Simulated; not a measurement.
# La2Cd2O8, a composed functional: a self-consistent calculation at fixed positions

Program: an electronic-structure code (development build), plane waves with its own PAW datasets. The cell is a known structure type with other elements put in, at an estimated volume. It was generated, and needn't be a real material.

## Input

Lengths are in Å, energies in eV and positions fractional. Keys for the starting density, mixing and convergence are left out.

```yaml
crystal:
  lattice:
    - [4.045386, 0.0, 0.0]
    - [2.022693, -7.585394, 0.0]
    - [0.0, 0.0, -5.790716]
  atoms:
    - { symbol: La, position: [0.16901, 0.66198, 0.8232] }
    - { symbol: La, position: [0.83099, 0.33802, 0.3232] }
    - { symbol: Cd, position: [0.41567, 0.16866, 0.7906] }
    - { symbol: Cd, position: [0.58433, 0.83134, 0.2906] }
    - { symbol: O, position: [0.30386, 0.39228, 0.5848] }
    - { symbol: O, position: [0.69614, 0.60772, 0.0848] }
    - { symbol: O, position: [0.33452, 0.33096, 0.0551] }
    - { symbol: O, position: [0.66548, 0.66904, 0.5551] }
    - { symbol: O, position: [0.46936, 0.06128, 0.4495] }
    - { symbol: O, position: [0.53064, 0.93872, 0.9495] }
    - { symbol: O, position: [0.91366, 0.17268, 0.75] }
    - { symbol: O, position: [0.08634, 0.82732, 0.25] }
kpoints:
  mp_grid: { grid: [5, 3, 3], shift: [0.0, 0.5, 0.0] }
magnetization:
  spin_polarized: false
scf:
  occupations: { method: cold, width: 0.0324 }
  lower_state_search: "off"
hamiltonian:
  pseudopotentials: { kind: paw }
  xc:
    exchange: { pbe: { weight: 1.0, kappa: 0.689, mu: 0.2277 } }
    correlation: pbe
basis:
  ecutwfc: 420
```

## Result

- Free energy: -33560.3240 eV per cell, -2796.6937 eV per atom (its zero depends on the PAW datasets)
- Energy extrapolated to zero smearing: -33560.3244 eV per cell
- Valence electrons: 110
- k-points at the start of the run: 16
- Spin: not polarised

Electrons near each atom are the smooth valence density's integral over a sphere (radii in Å: La 1.40, Cd 1.40, O 0.95). The spheres may overlap, only waves up to 11 Å⁻¹ are summed, and the values aren't ionic charges.

| Atom | Electrons |
|---|---|
| La 1 | 8.07 |
| La 2 | 8.07 |
| Cd 3 | 19.47 |
| Cd 4 | 19.47 |
| O 5 | 5.58 |
| O 6 | 5.58 |
| O 7 | 5.59 |
| O 8 | 5.59 |
| O 9 | 5.51 |
| O 10 | 5.51 |
| O 11 | 5.53 |
| O 12 | 5.53 |

Long-wave Fourier components of the smooth valence density, as its integral over the cell times exp(-iG·r), in electrons:

| h k l | d, Å | Re | Im |
|---|---|---|---|
| 0 1 0 | 7.585 | 10.0 | 0.00 |
| 0 1 1 | 4.603 | 25.9 | -1.33 |
| 0 1 -1 | 4.603 | -25.9 | -1.33 |
| 1 0 0 | 3.909 | -30.7 | 0.00 |
| 1 1 0 | 3.909 | -30.7 | 0.00 |
| 0 2 0 | 3.793 | -22.4 | 0.00 |
| 1 0 1 | 3.240 | 17.0 | -5.40 |
| 1 0 -1 | 3.240 | -17.0 | -5.40 |
| 1 1 1 | 3.240 | -17.0 | 5.40 |
| 1 1 -1 | 3.240 | 17.0 | 5.40 |
| 0 2 1 | 3.173 | 33.5 | -3.66 |
| 0 2 -1 | 3.173 | -33.5 | -3.66 |
| 1 2 0 | 3.159 | 0.80 | 0.00 |
| 1 -1 0 | 3.159 | 0.80 | 0.00 |

This state isn't known to be the ground state.
